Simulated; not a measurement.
# VTe3K, r2SCAN: a self-consistent calculation at fixed positions

Program: an electronic-structure code (development build), plane waves with its own PAW datasets. The cell is a known structure type with other elements put in, at an estimated volume. It was generated, and needn't be a real material.

## Input

Lengths are in Å, energies in eV and positions fractional. Keys for the starting density, mixing and convergence are left out.

```yaml
crystal:
  lattice:
    - [5.045906, 0.0, 0.0]
    - [0.0, 5.045906, 0.0]
    - [0.0, 0.0, 5.045906]
  atoms:
    - { symbol: V, position: [0.5, 0.5, 0.5] }
    - { symbol: Te, position: [0.5, 0.5, 0.0] }
    - { symbol: Te, position: [0.0, 0.5, 0.5] }
    - { symbol: Te, position: [0.5, 0.0, 0.5] }
    - { symbol: K, position: [0.0, 0.0, 0.0] }
kpoints:
  mp_grid: { grid: [4, 4, 4], shift: [0.0, 0.0, 0.0] }
magnetization:
  spin_polarized: false
scf:
  occupations: { method: tetrahedron }
  lower_state_search: "off"
hamiltonian:
  pseudopotentials: { kind: paw }
  xc: r2scan
basis:
  ecutwfc: 500
```

## Result

- Free energy: -25444.9374 eV per cell, -5088.9875 eV per atom (its zero depends on the PAW datasets)
- Valence electrons: 70
- k-points at the start of the run: 10
- Spin: not polarised

Electrons near each atom are the smooth valence density's integral over a sphere (radii in Å: V 1.40, Te 1.40, K 1.40). The spheres may overlap, only waves up to 11 Å⁻¹ are summed, and the values aren't ionic charges.

| Atom | Electrons |
|---|---|
| V 1 | 12.60 |
| Te 2 | 14.29 |
| Te 3 | 14.29 |
| Te 4 | 14.29 |
| K 5 | 7.86 |

Long-wave Fourier components of the smooth valence density, as its integral over the cell times exp(-iG·r), in electrons:

| h k l | d, Å | Re | Im |
|---|---|---|---|
| 0 0 1 | 5.046 | -16.8 | 0.00 |
| 0 1 0 | 5.046 | -16.8 | 0.00 |
| 1 0 0 | 5.046 | -16.8 | 0.00 |
| 0 1 1 | 3.568 | 4.25 | 0.00 |
| 0 1 -1 | 3.568 | 4.25 | 0.00 |
| 1 0 1 | 3.568 | 4.25 | 0.00 |
| 1 0 -1 | 3.568 | 4.25 | 0.00 |
| 1 1 0 | 3.568 | 4.25 | 0.00 |
| 1 -1 0 | 3.568 | 4.25 | 0.00 |
| 1 1 1 | 2.913 | 24.2 | 0.00 |
| 1 1 -1 | 2.913 | 24.2 | 0.00 |
| 1 -1 1 | 2.913 | 24.2 | 0.00 |
| 1 -1 -1 | 2.913 | 24.2 | 0.00 |
| 0 0 2 | 2.523 | 35.1 | 0.00 |

This state isn't known to be the ground state.
